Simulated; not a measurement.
# Mn2Bi2, PBE: a self-consistent calculation at fixed positions

Program: an electronic-structure code (development build), plane waves with its own PAW datasets. The cell is strained, with displaced atoms. It was generated, and needn't be a real material.

## Input

Lengths are in Å, energies in eV and positions fractional. Keys for the starting density, mixing and convergence are left out.

```yaml
crystal:
  lattice:
    - [4.283283, 0.094285, 0.039919]
    - [-2.059988, 3.777602, -0.05133]
    - [0.056815, -0.051556, 6.252282]
  atoms:
    - { symbol: Mn, position: [0.024625, 0.025508, 0.979518] }
    - { symbol: Mn, position: [0.929594, 0.885243, 0.51232] }
    - { symbol: Bi, position: [0.245187, 0.608861, 0.258011] }
    - { symbol: Bi, position: [0.632109, 0.378867, 0.834855] }
kpoints:
  mp_grid: { grid: [5, 5, 3], shift: [0.0, 0.0, 0.0] }
magnetization:
  spin_polarized: true
scf:
  occupations: { method: fermi_dirac }
hamiltonian:
  pseudopotentials: { kind: paw }
  xc: pbe
basis:
  ecutwfc: 420
```

## Result

- Free energy: -32588.6914 eV per cell, -8147.1729 eV per atom (its zero depends on the PAW datasets)
- Energy extrapolated to zero smearing: -32588.6453 eV per cell
- Valence electrons: 60
- k-points at the start of the run: 38
- Spin: collinear
- Total spin moment of the cell: about 7.3 μB

Electrons near each atom are the smooth valence density's integral over a sphere (radii in Å: Mn 1.40, Bi 1.40). The spheres may overlap, only waves up to 11 Å⁻¹ are summed, and the values aren't ionic charges. The spin moments are the program's own, from other spheres that don't overlap.

| Atom | Electrons | Spin moment, μB |
|---|---|---|
| Mn 1 | 14.31 | 3.33 |
| Mn 2 | 13.95 | 3.85 |
| Bi 3 | 12.90 | -0.10 |
| Bi 4 | 13.00 | -0.06 |

Long-wave Fourier components of the smooth valence density, as the integral over the cell of the density times exp(-iG·r), in electrons:

| h k l | d, Å | Re | Im |
|---|---|---|---|
| 0 0 1 | 6.251 | 5.76 | 1.05 |
| 0 1 0 | 3.822 | 5.61 | 5.28 |
| 1 0 0 | 3.805 | 15.8 | 0.61 |
| 1 -1 0 | 3.667 | 16.1 | -5.46 |
| 0 1 -1 | 3.286 | -10.5 | -15.6 |
| 1 0 1 | 3.263 | -16.3 | -5.76 |
| 1 0 -1 | 3.239 | 12.0 | 0.39 |
| 0 1 1 | 3.236 | 9.87 | -8.84 |
| 1 -1 1 | 3.197 | 14.5 | 5.97 |
| 1 -1 -1 | 3.130 | -12.9 | -8.93 |
| 0 0 2 | 3.125 | 8.45 | 9.17 |
| 0 1 -2 | 2.440 | 17.4 | 5.70 |
| 1 0 2 | 2.425 | 15.9 | 3.71 |
| 1 -1 2 | 2.408 | 25.3 | -3.54 |

This state isn't known to be the ground state.
